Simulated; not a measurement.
# CH4, BLYP: a self-consistent calculation at fixed positions

Program: an electronic-structure code (development build), plane waves with its own PAW datasets. The system is an isolated atom, molecule or cluster in a periodic box.

## Input

Lengths are in Å, energies in eV and positions fractional. Keys for the starting density, mixing and convergence are left out.

```yaml
crystal:
  lattice:
    - [12.323881, 0.0, 0.0]
    - [0.0, 12.482823, 0.0]
    - [0.0, 0.0, 12.280978]
  atoms:
    - { symbol: C, position: [0.493602596, 0.513840741, 0.50267582] }
    - { symbol: H, position: [0.531690508, 0.436130019, 0.546385809] }
    - { symbol: H, position: [0.55824521, 0.550625334, 0.461488434] }
    - { symbol: H, position: [0.460489118, 0.563869981, 0.556701959] }
    - { symbol: H, position: [0.44175479, 0.480684029, 0.443298041] }
kpoints:
  mp_grid: { grid: [1, 1, 1], shift: [0.0, 0.0, 0.0] }
magnetization:
  spin_polarized: false
scf:
  occupations: { method: fermi_dirac }
  lower_state_search: "off"
hamiltonian:
  pseudopotentials: { kind: paw }
  xc: blyp
basis:
  ecutwfc: 420
```

## Result

- Free energy: -316.3273 eV per cell, -63.2655 eV per atom (its zero depends on the PAW datasets)
- Energy extrapolated to zero smearing: -316.3273 eV per cell
- Valence electrons: 8
- k-points at the start of the run: 1
- Spin: not polarised

Electrons near each atom are the smooth valence density's integral over a sphere (radii in Å: C 1.06, H 0.66). The spheres may overlap, only waves up to 11 Å⁻¹ are summed, and the values aren't ionic charges.

| Atom | Electrons |
|---|---|
| C 1 | 4.66 |
| H 2 | 0.75 |
| H 3 | 0.93 |
| H 4 | 1.00 |
| H 5 | 0.92 |

Long-wave Fourier components of the smooth valence density, as its integral over the cell times exp(-iG·r), in electrons:

| h k l | d, Å | Re | Im |
|---|---|---|---|
| 0 1 0 | 12.483 | -7.56 | 0.52 |
| 1 0 0 | 12.324 | -7.59 | -0.20 |
| 0 0 1 | 12.281 | -7.58 | 0.12 |
| 1 1 0 | 8.770 | 7.20 | -0.28 |
| 1 -1 0 | 8.770 | 7.14 | 0.69 |
| 0 1 1 | 8.755 | 7.18 | -0.58 |
| 0 1 -1 | 8.755 | 7.16 | -0.41 |
| 1 0 1 | 8.699 | 7.19 | 0.05 |
| 1 0 -1 | 8.699 | 7.21 | 0.31 |
| 1 1 1 | 7.137 | -6.83 | 0.46 |
| 1 1 -1 | 7.137 | -6.84 | 0.11 |
| 1 -1 1 | 7.137 | -6.76 | -0.63 |
| 1 -1 -1 | 7.137 | -6.81 | -0.67 |
| 0 2 0 | 6.241 | 6.37 | -0.93 |

This state isn't known to be the ground state.
